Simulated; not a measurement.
# F2O2KAm, r2SCAN: a self-consistent calculation at fixed positions

Program: an electronic-structure code (development build), plane waves with its own PAW datasets. The cell matches entry 4124620 of the Crystallography Open Database, at 1.042 times its volume per atom.

## Input

Lengths are in Å, energies in eV and positions fractional. Keys for the starting density, mixing and convergence are left out.

```yaml
crystal:
  lattice:
    - [1.330325, -4.064116, 0.0]
    - [0.0, 2.249786, -3.636657]
    - [5.54275, 4.064116, 0.0]
  atoms:
    - { symbol: F, position: [0.356, 0.644, 0.068] }
    - { symbol: F, position: [0.644, 0.356, 0.932] }
    - { symbol: O, position: [0.102, 0.898, 0.306] }
    - { symbol: O, position: [0.898, 0.102, 0.694] }
    - { symbol: K, position: [0.5, 0.5, 0.5] }
    - { symbol: Am, position: [0.0, 0.0, 0.0] }
kpoints:
  mp_grid: { grid: [5, 5, 3], shift: [0.5, 0.5, 0.5] }
magnetization:
  spin_polarized: false
scf:
  occupations: { method: fermi_dirac }
  lower_state_search: standard
hamiltonian:
  pseudopotentials: { kind: paw }
  xc: r2scan
basis:
  ecutwfc: 500
```

## Result

- Free energy: -19923.7478 eV per cell, -3320.6246 eV per atom (its zero depends on the PAW datasets)
- Energy extrapolated to zero smearing: -19923.7398 eV per cell
- Valence electrons: 52
- k-points at the start of the run: 24
- Spin: not polarised

Electrons near each atom are the smooth valence density's integral over a sphere (radii in Å: F 0.96, O 0.95, K 1.40, Am 1.40). The spheres may overlap, only waves up to 11 Å⁻¹ are summed, and the values aren't ionic charges.

| Atom | Electrons |
|---|---|
| F 1 | 6.73 |
| F 2 | 6.73 |
| O 3 | 5.62 |
| O 4 | 5.62 |
| K 5 | 7.85 |
| Am 6 | 14.60 |

Long-wave Fourier components of the smooth valence density, as the integral over the cell of the density times exp(-iG·r), in electrons:

| h k l | d, Å | Re | Im |
|---|---|---|---|
| 0 0 1 | 6.414 | 14.7 | 0.00 |
| 1 0 0 | 3.637 | 4.87 | 0.00 |
| 1 -1 -1 | 3.637 | 4.87 | 0.00 |
| 0 1 0 | 3.637 | 4.87 | 0.00 |
| 1 0 -1 | 3.456 | 15.5 | 0.00 |
| 0 1 1 | 3.456 | 15.5 | 0.00 |
| 1 -1 0 | 3.456 | 15.5 | 0.00 |
| 0 0 2 | 3.207 | 14.7 | 0.00 |
| 0 1 -1 | 2.935 | -3.86 | 0.00 |
| 1 0 1 | 2.935 | -3.86 | 0.00 |
| 1 -1 -2 | 2.935 | -3.86 | 0.00 |
| 1 0 -2 | 2.668 | -3.43 | 0.00 |
| 0 1 2 | 2.668 | -3.43 | 0.00 |
| 1 -1 1 | 2.668 | -3.40 | 0.00 |

This state isn't known to be the ground state.
